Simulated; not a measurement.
# Ge8O16, PBE +U: a self-consistent calculation at fixed positions

Program: an electronic-structure code (development build), plane waves with its own PAW datasets. The cell is a crystal's, with a point defect. It was generated, and needn't be a real material.

## Input

Lengths are in Å, energies in eV and positions fractional. Keys for the starting density, mixing and convergence are left out.

```yaml
crystal:
  lattice:
    - [4.40889075, 4.40889075, 0.0]
    - [-4.40889075, 4.40889075, 0.0]
    - [0.0, 0.0, 5.81973579]
  atoms:
    - { symbol: Ge, position: [0.0, 0.009666247, 0.012329397] }
    - { symbol: Ge, position: [0.0, 0.009666247, 0.487670603] }
    - { symbol: Ge, position: [0.5, 0.5, 0.0] }
    - { symbol: Ge, position: [0.5, 0.5, 0.5] }
    - { symbol: Ge, position: [0.5, 0.0, 0.25] }
    - { symbol: Ge, position: [0.5, 0.0, 0.75] }
    - { symbol: Ge, position: [0.0, 0.5, 0.25] }
    - { symbol: Ge, position: [0.0, 0.484970996, 0.75] }
    - { symbol: O, position: [0.304, 0.0, 0.0] }
    - { symbol: O, position: [0.304, 0.0, 0.5] }
    - { symbol: O, position: [0.804, 0.5, 0.0] }
    - { symbol: O, position: [0.804, 0.5, 0.5] }
    - { symbol: O, position: [0.696, 0.0, 0.0] }
    - { symbol: O, position: [0.696, 0.0, 0.5] }
    - { symbol: O, position: [0.196, 0.5, 0.0] }
    - { symbol: O, position: [0.196, 0.5, 0.5] }
    - { symbol: O, position: [0.5, 0.696, 0.25] }
    - { symbol: O, position: [0.5, 0.696, 0.75] }
    - { symbol: O, position: [0.0, 0.196, 0.25] }
    - { symbol: O, position: [0.0, 0.196, 0.75] }
    - { symbol: O, position: [0.5, 0.304, 0.25] }
    - { symbol: O, position: [0.5, 0.304, 0.75] }
    - { symbol: O, position: [0.0, 0.804, 0.25] }
    - { symbol: O, position: [0.0, 0.804, 0.75], spin: 1.0 }
kpoints:
  mp_grid: { grid: [3, 3, 3], shift: [0.0, 0.0, 0.0] }
magnetization:
  spin_polarized: true
scf:
  occupations: { method: fermi_dirac, width: 0.0902 }
hamiltonian:
  pseudopotentials: { kind: paw }
  xc: pbe
  hubbard:
    projectors: all-electron-ortho-atomic
    sites: [{ species: O, l: p, u_eff: 7.07 }]
basis:
  ecutwfc: 420
total_charge: 1
```

## Result

- Free energy: -43402.9250 eV per cell, -1808.4552 eV per atom (its zero depends on the PAW datasets)
- Energy extrapolated to zero smearing: -43402.9250 eV per cell
- Valence electrons: 207
- k-points at the start of the run: 8
- Spin: collinear

Electrons near each atom are the smooth valence density's integral over a sphere (radii in Å: Ge 1.40, O 0.95). The spheres may overlap, only waves up to 11 Å⁻¹ are summed, and the values aren't ionic charges. The spin moments are the program's own, from other spheres that don't overlap.

| Atom | Electrons | Spin moment, μB |
|---|---|---|
| Ge 1 | 14.30 | 0.00 |
| Ge 2 | 14.30 | 0.00 |
| Ge 3 | 14.22 | 0.00 |
| Ge 4 | 14.22 | 0.00 |
| Ge 5 | 14.22 | 0.00 |
| Ge 6 | 14.23 | 0.00 |
| Ge 7 | 14.23 | 0.00 |
| Ge 8 | 14.29 | 0.00 |
| O 9 | 5.88 | 0.01 |
| O 10 | 5.88 | 0.01 |
| O 11 | 5.88 | 0.00 |
| O 12 | 5.88 | 0.00 |
| O 13 | 5.88 | 0.01 |
| O 14 | 5.88 | 0.01 |
| O 15 | 5.88 | 0.00 |
| O 16 | 5.88 | 0.00 |
| O 17 | 5.88 | 0.00 |
| O 18 | 5.88 | 0.00 |
| O 19 | 5.96 | 0.00 |
| O 20 | 5.91 | 0.00 |
| O 21 | 5.89 | 0.00 |
| O 22 | 5.88 | 0.00 |
| O 23 | 5.89 | 0.00 |
| O 24 | 5.55 | 0.82 |

Long-wave Fourier components of the smooth valence density, as its integral over the cell times exp(-iG·r), in electrons:

| h k l | d, Å | Re | Im |
|---|---|---|---|
| 0 1 0 | 6.235 | -0.12 | -2.82 |
| 1 0 0 | 6.235 | -0.29 | 0.00 |
| 0 0 1 | 5.820 | 0.00 | -2.11 |
| 1 1 0 | 4.409 | -0.08 | -2.61 |
| 1 -1 0 | 4.409 | -0.08 | 2.61 |
| 0 1 1 | 4.254 | 1.26 | -1.76 |
| 0 1 -1 | 4.254 | -1.26 | 1.76 |
| 1 0 1 | 4.254 | 0.00 | -1.96 |
| 1 0 -1 | 4.254 | 0.00 | 1.96 |
| 1 1 1 | 3.514 | 1.13 | -1.63 |
| 1 1 -1 | 3.514 | -1.13 | 1.63 |
| 1 -1 1 | 3.514 | -1.13 | -1.63 |
| 1 -1 -1 | 3.514 | 1.13 | 1.63 |
| 0 2 0 | 3.118 | 84.5 | -0.74 |

This state isn't known to be the ground state.
